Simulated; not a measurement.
# InNGa3, B3LYP5: a self-consistent calculation at fixed positions

Program: an electronic-structure code (development build), plane waves with its own PAW datasets. The cell is a known structure type with other elements put in, at an estimated volume. It was generated, and needn't be a real material.

## Input

Lengths are in Å, energies in eV and positions fractional. Keys for the starting density, mixing and convergence are left out.

```yaml
crystal:
  lattice:
    - [4.365588, 0.0, 0.0]
    - [0.0, 4.365588, 0.0]
    - [0.0, 0.0, 4.365588]
  atoms:
    - { symbol: In, position: [0.0, 0.0, 0.0] }
    - { symbol: "N", position: [0.5, 0.5, 0.5] }
    - { symbol: Ga, position: [0.5, 0.5, 0.0] }
    - { symbol: Ga, position: [0.0, 0.5, 0.5] }
    - { symbol: Ga, position: [0.5, 0.0, 0.5] }
kpoints:
  mp_grid: { grid: [3, 3, 3], shift: [0, 0, 0] }
magnetization:
  spin_polarized: false
scf:
  occupations: { method: fermi_dirac }
hamiltonian:
  pseudopotentials: { kind: paw }
  xc: b3lyp5
basis:
  ecutwfc: 420
```

## Result

The hybrid ran on the mesh above. Its free energy and density were then corrected to a 4×4×4 mesh, by adding the change that a BLYP run showed between the two meshes.

- Free energy: -17353.0884 eV per cell, -3470.6177 eV per atom (its zero depends on the PAW datasets)
- Valence electrons: 57
- k-points at the start of the run: 4
- Spin: not polarised

Electrons near each atom are the smooth valence density's integral over a sphere (radii in Å: In 1.40, N 1.02, Ga 1.40). The spheres may overlap, only waves up to 11 Å⁻¹ are summed, and the values aren't ionic charges.

| Atom | Electrons |
|---|---|
| In 1 | 11.50 |
| N 2 | 4.79 |
| Ga 3 | 11.94 |
| Ga 4 | 11.94 |
| Ga 5 | 11.94 |

Long-wave Fourier components of the smooth valence density, as its integral over the cell times exp(-iG·r), in electrons:

| h k l | d, Å | Re | Im |
|---|---|---|---|
| 0 0 1 | 4.366 | -5.03 | 0.00 |
| 0 1 0 | 4.366 | -5.03 | 0.00 |
| 1 0 0 | 4.366 | -5.03 | 0.00 |
| 0 1 1 | 3.087 | 2.04 | 0.00 |
| 0 1 -1 | 3.087 | 2.04 | 0.00 |
| 1 0 1 | 3.087 | 2.04 | 0.00 |
| 1 0 -1 | 3.087 | 2.04 | 0.00 |
| 1 1 0 | 3.087 | 2.04 | 0.00 |
| 1 -1 0 | 3.087 | 2.04 | 0.00 |
| 1 1 1 | 2.521 | 28.0 | 0.00 |
| 1 1 -1 | 2.521 | 28.0 | 0.00 |
| 1 -1 1 | 2.521 | 28.0 | 0.00 |
| 1 -1 -1 | 2.521 | 28.0 | 0.00 |
| 0 0 2 | 2.183 | 30.0 | 0.00 |

This state isn't known to be the ground state.
